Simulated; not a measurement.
# LuFe2F4, revPBE +U: a self-consistent calculation at fixed positions

Program: an electronic-structure code (development build), plane waves with its own PAW datasets. The cell is a known structure type with other elements put in, then strained and with its atoms displaced. It was generated, and needn't be a real material.

## Input

Lengths are in Å, energies in eV and positions fractional. Keys for the starting density, mixing and convergence are left out.

```yaml
crystal:
  lattice:
    - [3.601548, -0.001131, 0.002826]
    - [-1.801753, 3.119279, -0.000309]
    - [0.007573, -2.076018, 8.840431]
  atoms:
    - { symbol: Lu, position: [0.955745, 0.976869, 0.010047] }
    - { symbol: Fe, position: [0.20079, 0.439346, 0.634275] }
    - { symbol: Fe, position: [0.810561, 0.602402, 0.361436] }
    - { symbol: F, position: [0.16767, 0.237946, 0.379892] }
    - { symbol: F, position: [0.902626, 0.713664, 0.620673] }
    - { symbol: F, position: [0.282731, 0.567281, 0.869598] }
    - { symbol: F, position: [0.684243, 0.376377, 0.111906] }
kpoints:
  mp_grid: { grid: [6, 6, 2], shift: [0.0, 0.5, 0.0] }
magnetization:
  spin_polarized: true
scf:
  occupations: { method: fermi_dirac }
hamiltonian:
  pseudopotentials: { kind: paw }
  xc: revpbe
  hubbard:
    projectors: all-electron-ortho-atomic
    sites:
      - { species: Fe, l: d, u_eff: 2.46 }
      - { species: F, l: p, u_eff: 0.0 }
    v: [{ species: [Fe, F], l: [d, p], v: 1.13, r_cut: 2.165 }]
basis:
  ecutwfc: 420
```

## Result

- Free energy: -26945.9881 eV per cell, -3849.4269 eV per atom (its zero depends on the PAW datasets)
- Energy extrapolated to zero smearing: -26945.9409 eV per cell
- Valence electrons: 85
- k-points at the start of the run: 36
- Spin: collinear
- Total spin moment of the cell: about 5.9 μB

Electrons near each atom are the smooth valence density's integral over a sphere (radii in Å: Lu 1.40, Fe 1.40, F 0.96). The spheres may overlap, only waves up to 11 Å⁻¹ are summed, and the values aren't ionic charges. The spin moments are the program's own, from other spheres that don't overlap.

| Atom | Electrons | Spin moment, μB |
|---|---|---|
| Lu 1 | 22.88 | -0.16 |
| Fe 2 | 15.55 | 2.91 |
| Fe 3 | 15.42 | 2.69 |
| F 4 | 6.75 | 0.06 |
| F 5 | 6.77 | 0.10 |
| F 6 | 6.73 | -0.01 |
| F 7 | 6.77 | -0.04 |

Long-wave Fourier components of the smooth valence density, as its integral over the cell times exp(-iG·r), in electrons:

| h k l | d, Å | Re | Im |
|---|---|---|---|
| 0 0 1 | 8.841 | 3.46 | -1.22 |
| 0 0 2 | 4.421 | 17.7 | -2.57 |
| 1 -1 0 | 3.098 | 25.0 | 0.25 |
| 1 0 0 | 3.097 | 28.5 | 2.64 |
| 0 1 -1 | 3.097 | 27.4 | 3.79 |
| 1 -1 1 | 3.038 | -11.8 | -0.79 |
| 0 1 0 | 3.036 | -12.4 | 3.55 |
| 1 0 -1 | 3.034 | -14.5 | 6.26 |
| 0 0 3 | 2.947 | 35.7 | -3.82 |
| 1 0 1 | 2.824 | 21.2 | 6.19 |
| 1 -1 -1 | 2.822 | 25.2 | 7.64 |
| 0 1 -2 | 2.821 | 24.3 | 1.16 |
| 1 -1 2 | 2.690 | 20.0 | 4.84 |
| 0 1 1 | 2.689 | 19.9 | -4.27 |

This state isn't known to be the ground state.
